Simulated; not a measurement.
# Cl6Cs2Ag2, r2SCAN: a self-consistent calculation at fixed positions

Program: an electronic-structure code (development build), plane waves with its own PAW datasets. The cell is strained, with displaced atoms. It was generated, and needn't be a real material.

## Input

Lengths are in Å, energies in eV and positions fractional. Keys for the starting density, mixing and convergence are left out.

```yaml
crystal:
  lattice:
    - [-0.047859, 7.119699, 0.238475]
    - [7.280293, -0.047859, -0.101102]
    - [3.691977, 3.35722, -5.42555]
  atoms:
    - { symbol: Cl, position: [0.256343, 0.215541, 0.957854] }
    - { symbol: Cl, position: [0.233016, 0.795369, 0.001567] }
    - { symbol: Cl, position: [0.733861, 0.759633, 0.048133] }
    - { symbol: Cl, position: [0.749655, 0.236553, 0.995243] }
    - { symbol: Cs, position: [0.769371, 0.235338, 0.456989] }
    - { symbol: Cs, position: [0.271365, 0.726033, 0.492417] }
    - { symbol: Ag, position: [0.499581, 0.479691, 0.009922] }
    - { symbol: Ag, position: [0.992673, 0.994029, 0.043088] }
    - { symbol: Cl, position: [0.299963, 0.281044, 0.371186] }
    - { symbol: Cl, position: [0.727175, 0.677271, 0.59592] }
kpoints:
  mp_grid: { grid: [3, 3, 4], shift: [0.0, 0.0, 0.0] }
magnetization:
  spin_polarized: false
scf:
  occupations: { method: methfessel_paxton, width: 0.0104 }
  lower_state_search: "off"
hamiltonian:
  pseudopotentials: { kind: paw }
  xc: r2scan
total_charge: -2
basis:
  ecutwfc: 500
```

## Result

- Free energy: -33080.5362 eV per cell, -3308.0536 eV per atom (its zero depends on the PAW datasets)
- Energy extrapolated to zero smearing: -33080.5362 eV per cell
- Valence electrons: 100
- k-points at the start of the run: 19
- Spin: not polarised

Electrons near each atom are the smooth valence density's integral over a sphere (radii in Å: Cl 1.28, Cs 1.40, Ag 1.40). The spheres may overlap, only waves up to 11 Å⁻¹ are summed, and the values aren't ionic charges.

| Atom | Electrons |
|---|---|
| Cl 1 | 6.54 |
| Cl 2 | 6.39 |
| Cl 3 | 6.33 |
| Cl 4 | 6.36 |
| Cs 5 | 6.71 |
| Cs 6 | 6.72 |
| Ag 7 | 18.66 |
| Ag 8 | 18.58 |
| Cl 9 | 6.66 |
| Cl 10 | 6.37 |

Long-wave Fourier components of the smooth valence density, as its integral over the cell times exp(-iG·r), in electrons:

| h k l | d, Å | Re | Im |
|---|---|---|---|
| 1 0 0 | 6.152 | -3.09 | 0.95 |
| 0 1 1 | 6.141 | 1.60 | -6.27 |
| 0 1 0 | 5.990 | -0.21 | -2.14 |
| 1 0 1 | 5.793 | -1.44 | -2.72 |
| 0 0 1 | 5.484 | 34.6 | -8.43 |
| 1 -1 0 | 5.116 | 32.3 | -3.58 |
| 1 1 1 | 5.055 | 32.3 | -3.36 |
| 1 -1 -1 | 3.871 | 28.7 | 0.53 |
| 1 1 0 | 3.770 | 29.5 | 1.27 |
| 1 1 2 | 3.666 | 30.8 | -5.98 |
| 0 2 1 | 3.639 | 28.1 | 6.88 |
| 1 -1 1 | 3.623 | 29.8 | -8.32 |
| 2 0 1 | 3.554 | 26.8 | -6.00 |
| 1 0 -1 | 3.341 | 2.76 | 2.19 |

This state isn't known to be the ground state.
